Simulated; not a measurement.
# Cs2PdCl4, r2SCAN +U: a self-consistent calculation at fixed positions

Program: an electronic-structure code (development build), plane waves with its own PAW datasets. The cell is strained, with displaced atoms. It was generated, and needn't be a real material.

## Input

Lengths are in Å, energies in eV and positions fractional. Keys for the starting density, mixing and convergence are left out.

```yaml
crystal:
  lattice:
    - [7.580312, 0.117888, 0.060833]
    - [0.117888, 7.712118, 0.07291]
    - [0.038384, 0.046005, 4.583398]
  atoms:
    - { symbol: Cs, position: [0.023657, 0.514967, 0.391388] }
    - { symbol: Cs, position: [0.503758, 0.97091, 0.48817] }
    - { symbol: Pd, position: [0.960734, 0.014935, 0.001538] }
    - { symbol: Cl, position: [0.248291, 0.212755, 0.027644] }
    - { symbol: Cl, position: [0.767813, 0.242387, 0.98887] }
    - { symbol: Cl, position: [0.751305, 0.775986, 0.035875] }
    - { symbol: Cl, position: [0.218207, 0.788777, 0.030073] }
kpoints:
  mp_grid: { grid: [3, 3, 4], shift: [0.0, 0.0, 0.0] }
magnetization:
  spin_polarized: false
scf:
  occupations: { method: gaussian, width: 0.0386 }
  lower_state_search: "off"
hamiltonian:
  pseudopotentials: { kind: paw }
  xc: r2scan
  hubbard:
    projectors: all-electron-ortho-atomic
    sites: [{ species: Pd, l: d, u: 2.98, j: 0.55 }]
basis:
  ecutwfc: 500
```

## Result

- Free energy: -22701.1432 eV per cell, -3243.0205 eV per atom (its zero depends on the PAW datasets)
- Energy extrapolated to zero smearing: -22701.1432 eV per cell
- Valence electrons: 64
- k-points at the start of the run: 19
- Spin: not polarised

Electrons near each atom are the smooth valence density's integral over a sphere (radii in Å: Cs 1.40, Pd 1.40, Cl 1.28). The spheres may overlap, only waves up to 11 Å⁻¹ are summed, and the values aren't ionic charges.

| Atom | Electrons |
|---|---|
| Cs 1 | 6.70 |
| Cs 2 | 6.70 |
| Pd 3 | 17.07 |
| Cl 4 | 6.15 |
| Cl 5 | 6.25 |
| Cl 6 | 6.20 |
| Cl 7 | 6.19 |

Eigenvalues of the Hubbard occupation matrices (for one spin):

- Pd 3 4d: 0.53 0.98 0.99 0.99 1.00

Long-wave Fourier components of the smooth valence density, as its integral over the cell times exp(-iG·r), in electrons:

| h k l | d, Å | Re | Im |
|---|---|---|---|
| 0 1 0 | 7.708 | 20.9 | 0.35 |
| 1 0 0 | 7.577 | 18.1 | 3.16 |
| 1 1 0 | 5.488 | 3.37 | 1.84 |
| 1 -1 0 | 5.323 | 2.88 | 4.78 |
| 0 0 1 | 4.582 | 25.9 | -6.65 |
| 0 1 1 | 3.972 | 17.7 | -0.76 |
| 1 0 1 | 3.949 | 14.5 | 0.95 |
| 0 1 -1 | 3.906 | 14.0 | -4.40 |
| 1 0 -1 | 3.894 | 17.1 | 6.57 |
| 0 2 0 | 3.854 | 4.49 | -0.61 |
| 2 0 0 | 3.788 | 2.44 | 4.11 |
| 1 1 1 | 3.562 | 20.6 | 4.92 |
| 1 2 0 | 3.478 | 10.6 | -2.24 |
| 1 -1 -1 | 3.476 | 19.2 | 0.56 |

This state isn't known to be the ground state.
